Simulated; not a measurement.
# Sb2Ni2Pr, r2SCAN: a self-consistent calculation at fixed positions

Program: an electronic-structure code (development build), plane waves with its own PAW datasets. The cell is disordered. It was generated, and needn't be a real material.

## Input

Lengths are in Å, energies in eV and positions fractional. Keys for the starting density, mixing and convergence are left out.

```yaml
crystal:
  lattice:
    - [4.846698, -0.310449, 0.191838]
    - [-0.757412, 4.347001, -0.342534]
    - [0.322434, 0.019069, 4.770621]
  atoms:
    - { symbol: Sb, position: [0.391731, 0.250096, 0.920155] }
    - { symbol: Sb, position: [0.881679, 0.453437, 0.133843] }
    - { symbol: Ni, position: [0.538005, 0.806685, 0.119466] }
    - { symbol: Ni, position: [0.28859, 0.560425, 0.539969] }
    - { symbol: Pr, position: [0.886162, 0.961001, 0.594207] }
kpoints:
  mp_grid: { grid: [4, 4, 4], shift: [0.0, 0.0, 0.0] }
magnetization:
  spin_polarized: false
scf:
  occupations: { method: fermi_dirac }
  lower_state_search: standard
hamiltonian:
  pseudopotentials: { kind: paw }
  xc: r2scan
basis:
  ecutwfc: 500
```

## Result

- Free energy: -31636.4657 eV per cell, -6327.2931 eV per atom (its zero depends on the PAW datasets)
- Energy extrapolated to zero smearing: -31636.2995 eV per cell
- Valence electrons: 79
- k-points at the start of the run: 36
- Spin: not polarised

Electrons near each atom are the smooth valence density's integral over a sphere (radii in Å: Sb 1.40, Ni 1.38, Pr 1.40). The spheres may overlap, only waves up to 11 Å⁻¹ are summed, and the values aren't ionic charges.

| Atom | Electrons |
|---|---|
| Sb 1 | 13.43 |
| Sb 2 | 13.32 |
| Ni 3 | 17.82 |
| Ni 4 | 17.58 |
| Pr 5 | 10.51 |

Long-wave Fourier components of the smooth valence density, as the integral over the cell of the density times exp(-iG·r), in electrons:

| h k l | d, Å | Re | Im |
|---|---|---|---|
| 0 0 1 | 4.745 | 6.97 | -5.05 |
| 1 0 0 | 4.704 | -13.1 | -5.34 |
| 0 1 0 | 4.292 | -11.8 | 7.92 |
| 1 -1 0 | 3.610 | -0.26 | 20.1 |
| 1 0 1 | 3.500 | -1.59 | 14.1 |
| 0 1 -1 | 3.286 | -4.22 | -10.4 |
| 1 0 -1 | 3.201 | -23.3 | 9.03 |
| 0 1 1 | 3.090 | 14.9 | -3.22 |
| 1 -1 1 | 3.056 | 0.94 | -1.85 |
| 1 1 0 | 2.860 | -6.50 | 3.27 |
| 1 -1 -1 | 2.720 | -8.01 | -23.6 |
| 1 1 1 | 2.464 | -39.0 | -10.7 |
| 1 1 -1 | 2.436 | -1.65 | -27.0 |
| 0 0 2 | 2.373 | 15.7 | -22.1 |

This state isn't known to be the ground state. Spin polarisation was switched off, and a magnetic state may lie much lower.
